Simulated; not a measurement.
# Ba3Si2Br2O5, a composed functional: a self-consistent calculation at fixed positions

Program: an electronic-structure code (development build), plane waves with its own PAW datasets. The cell is a known structure type with other elements put in, then strained and with its atoms displaced. It was generated, and needn't be a real material.

## Input

Lengths are in Å, energies in eV and positions fractional. Keys for the starting density, mixing and convergence are left out.

```yaml
crystal:
  lattice:
    - [-0.098614, 4.24849, -0.116695]
    - [4.089064, -0.098614, 0.011711]
    - [1.959641, 2.429515, -12.406841]
  atoms:
    - { symbol: Ba, position: [0.537426, 0.508713, 0.988703] }
    - { symbol: Ba, position: [0.408257, 0.304103, 0.309636] }
    - { symbol: Ba, position: [0.63275, 0.624015, 0.682265] }
    - { symbol: Si, position: [0.111073, 0.10407, 0.824403] }
    - { symbol: Si, position: [0.902835, 0.91067, 0.163447] }
    - { symbol: Br, position: [0.218848, 0.202195, 0.589151] }
    - { symbol: Br, position: [0.791485, 0.798035, 0.392789] }
    - { symbol: O, position: [0.589912, 0.117352, 0.816144] }
    - { symbol: O, position: [0.10571, 0.608725, 0.825438] }
    - { symbol: O, position: [0.389396, 0.850681, 0.19664] }
    - { symbol: O, position: [0.893192, 0.448454, 0.174633] }
    - { symbol: O, position: [0.021644, 0.994641, 0.002303] }
kpoints:
  mp_grid: { grid: [4, 5, 2], shift: [0.0, 0.5, 0.5] }
magnetization:
  spin_polarized: false
scf:
  occupations: { method: fermi_dirac }
  lower_state_search: "off"
hamiltonian:
  pseudopotentials: { kind: paw }
  xc: { exchange: pbe, correlation: none }
basis:
  ecutwfc: 420
```

## Result

- Free energy: -27122.3922 eV per cell, -2260.1993 eV per atom (its zero depends on the PAW datasets)
- Energy extrapolated to zero smearing: -27122.3689 eV per cell
- Valence electrons: 82
- k-points at the start of the run: 20
- Spin: not polarised

Electrons near each atom are the smooth valence density's integral over a sphere (radii in Å: Ba 1.40, Si 1.40, Br 1.40, O 0.95). The spheres may overlap, only waves up to 11 Å⁻¹ are summed, and the values aren't ionic charges.

| Atom | Electrons |
|---|---|
| Ba 1 | 7.35 |
| Ba 2 | 7.57 |
| Ba 3 | 7.49 |
| Si 4 | 3.36 |
| Si 5 | 3.51 |
| Br 6 | 6.21 |
| Br 7 | 6.24 |
| O 8 | 5.65 |
| O 9 | 5.66 |
| O 10 | 5.62 |
| O 11 | 5.69 |
| O 12 | 5.62 |

Long-wave Fourier components of the smooth valence density, as its integral over the cell times exp(-iG·r), in electrons:

| h k l | d, Å | Re | Im |
|---|---|---|---|
| 0 0 1 | 12.340 | 10.4 | -0.30 |
| 0 0 2 | 6.170 | -11.5 | 1.30 |
| 1 0 1 | 4.218 | 4.04 | 0.39 |
| 1 0 0 | 4.140 | -3.61 | 0.85 |
| 0 0 3 | 4.113 | -0.38 | 2.77 |
| 0 1 0 | 4.033 | -2.16 | 1.34 |
| 0 1 1 | 4.028 | 1.18 | 0.80 |
| 1 0 2 | 3.858 | 5.81 | -1.72 |
| 1 0 -1 | 3.686 | 3.21 | 0.27 |
| 0 1 -1 | 3.665 | -1.20 | 2.37 |
| 0 1 2 | 3.654 | 4.48 | 1.30 |
| 1 0 3 | 3.309 | 2.67 | -0.39 |
| 0 1 -2 | 3.153 | 2.71 | -2.87 |
| 0 1 3 | 3.142 | 3.99 | -1.56 |

This state isn't known to be the ground state.
